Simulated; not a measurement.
# SnHf, PBE: a self-consistent calculation at fixed positions

Program: an electronic-structure code (development build), plane waves with its own PAW datasets. The cell is a crystal's, with a point defect. It was generated, and needn't be a real material.

## Input

Lengths are in Å, energies in eV and positions fractional. Keys for the starting density, mixing and convergence are left out.

```yaml
crystal:
  lattice:
    - [0.009073, 3.023792, 3.087958]
    - [3.049847, -0.025936, 3.122967]
    - [3.037961, 3.046916, -0.01405]
  atoms:
    - { symbol: Sn, position: [0.3975, 0.470018, 0.483953] }
    - { symbol: Hf, position: [0.011043, 0.067536, 0.003679] }
kpoints:
  mp_grid: { grid: [5, 5, 5], shift: [0.0, 0.5, 0.5] }
magnetization:
  spin_polarized: false
scf:
  occupations: { method: fermi_dirac }
  lower_state_search: "off"
hamiltonian:
  pseudopotentials: { kind: paw }
  xc: pbe
basis:
  ecutwfc: 420
```

## Result

- Free energy: -21744.1347 eV per cell, -10872.0673 eV per atom (its zero depends on the PAW datasets)
- Energy extrapolated to zero smearing: -21744.1293 eV per cell
- Valence electrons: 40
- k-points at the start of the run: 63
- Spin: not polarised

Electrons near each atom are the smooth valence density's integral over a sphere (radii in Å: Sn 1.40, Hf 1.40). The spheres may overlap, only waves up to 11 Å⁻¹ are summed, and the values aren't ionic charges.

| Atom | Electrons |
|---|---|
| Sn 1 | 12.59 |
| Hf 2 | 23.89 |

Long-wave Fourier components of the smooth valence density, as its integral over the cell times exp(-iG·r), in electrons:

| h k l | d, Å | Re | Im |
|---|---|---|---|
| 0 1 0 | 3.568 | 8.19 | -9.67 |
| 0 0 1 | 3.550 | 9.75 | -1.39 |
| 1 1 1 | 3.529 | 11.0 | -17.0 |
| 1 0 0 | 3.515 | 11.5 | -6.93 |
| 1 1 0 | 3.112 | 21.2 | -2.17 |
| 1 0 1 | 3.048 | 23.5 | 3.99 |
| 0 1 1 | 3.039 | 23.6 | -5.19 |
| 0 1 -1 | 2.195 | 18.1 | -4.72 |
| 1 2 1 | 2.182 | 10.4 | -5.61 |
| 1 0 -1 | 2.167 | 18.1 | 2.33 |
| 2 1 1 | 2.160 | 11.0 | -1.62 |
| 1 -1 0 | 2.153 | 17.5 | 7.08 |
| 1 1 2 | 2.151 | 14.3 | -1.91 |
| 1 2 0 | 1.881 | 4.45 | -12.9 |

This state isn't known to be the ground state.
